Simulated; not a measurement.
# Sr6Ga2N6, r2SCAN: a self-consistent calculation at fixed positions

Program: an electronic-structure code (development build), plane waves with its own PAW datasets. The cell matches entry 4313275 of the Crystallography Open Database, at 1.015 times its volume per atom.

## Input

Lengths are in Å, energies in eV and positions fractional. Keys for the starting density, mixing and convergence are left out.

```yaml
crystal:
  lattice:
    - [7.620727, 0.0, 0.0]
    - [-3.810364, 6.599747, 0.0]
    - [0.0, 0.0, 5.436199]
  atoms:
    - { symbol: Sr, position: [0.35678, 0.28378, 0.25] }
    - { symbol: Sr, position: [0.073, 0.35678, 0.75] }
    - { symbol: Sr, position: [0.71622, 0.073, 0.25] }
    - { symbol: Sr, position: [0.64322, 0.71622, 0.75] }
    - { symbol: Sr, position: [0.927, 0.64322, 0.25] }
    - { symbol: Sr, position: [0.28378, 0.927, 0.75] }
    - { symbol: Ga, position: [0.3333, 0.6667, 0.25] }
    - { symbol: Ga, position: [0.6666, 0.3333, 0.75] }
    - { symbol: "N", position: [0.0922, 0.3988, 0.25] }
    - { symbol: "N", position: [0.6934, 0.0922, 0.75] }
    - { symbol: "N", position: [0.6012, 0.6934, 0.25] }
    - { symbol: "N", position: [0.9078, 0.6012, 0.75] }
    - { symbol: "N", position: [0.3066, 0.9078, 0.25] }
    - { symbol: "N", position: [0.3988, 0.3066, 0.75] }
kpoints:
  mp_grid: { grid: [3, 3, 4], shift: [0.0, 0.0, 0.0] }
magnetization:
  spin_polarized: false
scf:
  occupations: { method: fermi_dirac }
  lower_state_search: "off"
hamiltonian:
  pseudopotentials: { kind: paw }
  xc: r2scan
basis:
  ecutwfc: 500
```

## Result

- Free energy: -31231.3101 eV per cell, -2230.8079 eV per atom (its zero depends on the PAW datasets)
- Energy extrapolated to zero smearing: -31231.3080 eV per cell
- Valence electrons: 116
- k-points at the start of the run: 15
- Spin: not polarised

Electrons near each atom are the smooth valence density's integral over a sphere (radii in Å: Sr 1.40, Ga 1.40, N 1.02). The spheres may overlap, only waves up to 11 Å⁻¹ are summed, and the values aren't ionic charges.

| Atom | Electrons |
|---|---|
| Sr 1 | 8.11 |
| Sr 2 | 8.11 |
| Sr 3 | 8.11 |
| Sr 4 | 8.11 |
| Sr 5 | 8.11 |
| Sr 6 | 8.11 |
| Ga 7 | 12.73 |
| Ga 8 | 12.73 |
| N 9 | 4.76 |
| N 10 | 4.76 |
| N 11 | 4.76 |
| N 12 | 4.76 |
| N 13 | 4.76 |
| N 14 | 4.76 |

Long-wave Fourier components of the smooth valence density, as its integral over the cell times exp(-iG·r), in electrons:

| h k l | d, Å | Re | Im |
|---|---|---|---|
| 0 1 0 | 6.600 | -13.9 | 0.00 |
| 1 -1 0 | 6.600 | -13.9 | 0.00 |
| 1 0 0 | 6.600 | -13.9 | 0.00 |
| 0 1 1 | 4.196 | 17.9 | 0.00 |
| 0 1 -1 | 4.196 | -17.9 | 0.00 |
| 1 -1 1 | 4.196 | 17.9 | 0.01 |
| 1 -1 -1 | 4.196 | -17.9 | -0.01 |
| 1 0 1 | 4.196 | -17.9 | -0.01 |
| 1 0 -1 | 4.196 | 17.9 | 0.01 |
| 1 -2 0 | 3.810 | -4.57 | 0.01 |
| 1 1 0 | 3.810 | -4.57 | 0.01 |
| 2 -1 0 | 3.810 | -4.57 | 0.01 |
| 0 2 0 | 3.300 | -15.4 | 0.00 |
| 2 -2 0 | 3.300 | -15.4 | -0.01 |

This state isn't known to be the ground state.
